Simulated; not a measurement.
# LaCs2F6Ga, PBE with spin-orbit coupling: a self-consistent calculation at fixed positions

Program: an electronic-structure code (development build), plane waves with its own PAW datasets. The cell is a known structure type with other elements put in, at an estimated volume. It was generated, and needn't be a real material.

## Input

Lengths are in Å, energies in eV and positions fractional. Keys for the starting density, mixing and convergence are left out.

```yaml
crystal:
  lattice:
    - [3.27477, 5.672065, 0.0]
    - [-3.27477, 5.672065, 0.0]
    - [0.0, 0.0, 5.330607]
  atoms:
    - { symbol: La, position: [0.0, 0.0, 0.5] }
    - { symbol: Cs, position: [0.3333, 0.3333, 0.2699] }
    - { symbol: Cs, position: [0.6666, 0.6667, 0.7301] }
    - { symbol: F, position: [0.1388, 0.1392, 0.7618] }
    - { symbol: F, position: [0.722, 0.1388, 0.7618] }
    - { symbol: F, position: [0.1392, 0.722, 0.7618] }
    - { symbol: F, position: [0.278, 0.8608, 0.2382] }
    - { symbol: F, position: [0.8608, 0.8612, 0.2382] }
    - { symbol: F, position: [0.8612, 0.278, 0.2382] }
    - { symbol: Ga, position: [0.0, 0.0, 0.0] }
kpoints:
  mp_grid: { grid: [3, 3, 4], shift: [0.0, 0.0, 0.0] }
magnetization:
  noncollinear: true
  spin_orbit: true
scf:
  occupations: { method: gaussian, width: 0.0691 }
hamiltonian:
  pseudopotentials: { kind: paw_fr }
  xc: pbe
total_charge: -1
basis:
  ecutwfc: 420
```

## Result

- Free energy: -26233.4364 eV per cell, -2623.3436 eV per atom (its zero depends on the PAW datasets)
- Energy extrapolated to zero smearing: -26233.4251 eV per cell
- Valence electrons: 85
- k-points at the start of the run: 14
- Spin: spinor wavefunctions, with every site's spin moment under 0.01 μB

Electrons near each atom are the smooth valence density's integral over a sphere (radii in Å: La 1.40, Cs 1.40, F 0.96, Ga 1.40). The spheres may overlap, only waves up to 11 Å⁻¹ are summed, and the values aren't ionic charges.

| Atom | Electrons |
|---|---|
| La 1 | 9.14 |
| Cs 2 | 6.72 |
| Cs 3 | 6.72 |
| F 4 | 6.80 |
| F 5 | 6.80 |
| F 6 | 6.80 |
| F 7 | 6.80 |
| F 8 | 6.80 |
| F 9 | 6.80 |
| Ga 10 | 12.95 |

Long-wave Fourier components of the smooth valence density, as its integral over the cell times exp(-iG·r), in electrons:

| h k l | d, Å | Re | Im |
|---|---|---|---|
| 0 1 0 | 5.672 | 27.7 | 0.00 |
| 1 0 0 | 5.672 | 27.7 | 0.00 |
| 1 1 0 | 5.672 | 27.7 | 0.00 |
| 0 0 1 | 5.331 | 5.05 | 0.00 |
| 0 1 1 | 3.884 | 4.96 | 0.00 |
| 0 1 -1 | 3.884 | 6.88 | 0.00 |
| 1 0 1 | 3.884 | 4.97 | 0.00 |
| 1 0 -1 | 3.884 | 6.88 | 0.00 |
| 1 1 1 | 3.884 | 6.88 | 0.00 |
| 1 1 -1 | 3.884 | 4.97 | 0.00 |
| 1 2 0 | 3.275 | 12.9 | 0.06 |
| 1 -1 0 | 3.275 | 12.9 | 0.06 |
| 2 1 0 | 3.275 | 12.9 | -0.05 |
| 0 2 0 | 2.836 | -3.70 | 0.00 |

A later search on this cell and these settings reached a state 1.0 meV per atom lower, so the state above isn't the ground state.
